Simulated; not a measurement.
# Sr2Au2Sb2, a composed functional: a self-consistent calculation at fixed positions

Program: an electronic-structure code (development build), plane waves with its own PAW datasets. The cell is a known structure type with other elements put in, then strained and with its atoms displaced. It was generated, and needn't be a real material.

## Input

Lengths are in Å, energies in eV and positions fractional. Keys for the starting density, mixing and convergence are left out.

```yaml
crystal:
  lattice:
    - [2.499175, 4.114271, -0.090293]
    - [-2.314837, 4.007843, -0.044502]
    - [-0.082863, -0.14083, 8.202309]
  atoms:
    - { symbol: Sr, position: [0.310729, 0.360694, 0.235911] }
    - { symbol: Sr, position: [0.644066, 0.663033, 0.743721] }
    - { symbol: Au, position: [0.01092, 0.99326, 0.001275] }
    - { symbol: Au, position: [0.021144, 0.972668, 0.511254] }
    - { symbol: Sb, position: [0.306421, 0.33112, 0.75369] }
    - { symbol: Sb, position: [0.643588, 0.69771, 0.259568] }
kpoints:
  mp_grid: { grid: [4, 5, 3], shift: [0.5, 0.5, 0.5] }
magnetization:
  spin_polarized: false
scf:
  occupations: { method: fermi_dirac }
  lower_state_search: "off"
hamiltonian:
  pseudopotentials: { kind: paw }
  xc: { exchange: { b88: 0.59, slater: 0.41 }, correlation: lyp }
basis:
  ecutwfc: 420
```

## Result

- Free energy: -45809.5378 eV per cell, -7634.9230 eV per atom (its zero depends on the PAW datasets)
- Energy extrapolated to zero smearing: -45809.5074 eV per cell
- Valence electrons: 88
- k-points at the start of the run: 30
- Spin: not polarised

Electrons near each atom are the smooth valence density's integral over a sphere (radii in Å: Sr 1.40, Au 1.40, Sb 1.40). The spheres may overlap, only waves up to 11 Å⁻¹ are summed, and the values aren't ionic charges.

| Atom | Electrons |
|---|---|
| Sr 1 | 8.31 |
| Sr 2 | 8.31 |
| Au 3 | 17.71 |
| Au 4 | 17.70 |
| Sb 5 | 13.28 |
| Sb 6 | 13.27 |

Long-wave Fourier components of the smooth valence density, as the integral over the cell of the density times exp(-iG·r), in electrons:

| h k l | d, Å | Re | Im |
|---|---|---|---|
| 0 0 1 | 8.198 | -0.04 | 1.15 |
| 1 0 0 | 4.220 | 12.2 | -5.58 |
| 0 0 2 | 4.099 | -5.68 | -2.08 |
| 0 1 0 | 4.059 | 12.7 | 4.44 |
| 1 1 0 | 4.056 | 10.8 | -1.04 |
| 1 0 -1 | 3.804 | -7.84 | -2.78 |
| 1 0 1 | 3.702 | 8.56 | 1.76 |
| 1 1 -1 | 3.684 | 6.31 | 0.03 |
| 0 1 -1 | 3.639 | -9.25 | -2.92 |
| 0 1 1 | 3.636 | 9.45 | -3.29 |
| 1 1 1 | 3.589 | -6.16 | 0.88 |
| 1 0 -2 | 2.991 | 37.4 | 1.72 |
| 1 1 -2 | 2.932 | 35.8 | 3.20 |
| 1 0 2 | 2.892 | 34.0 | -2.40 |

This state isn't known to be the ground state.
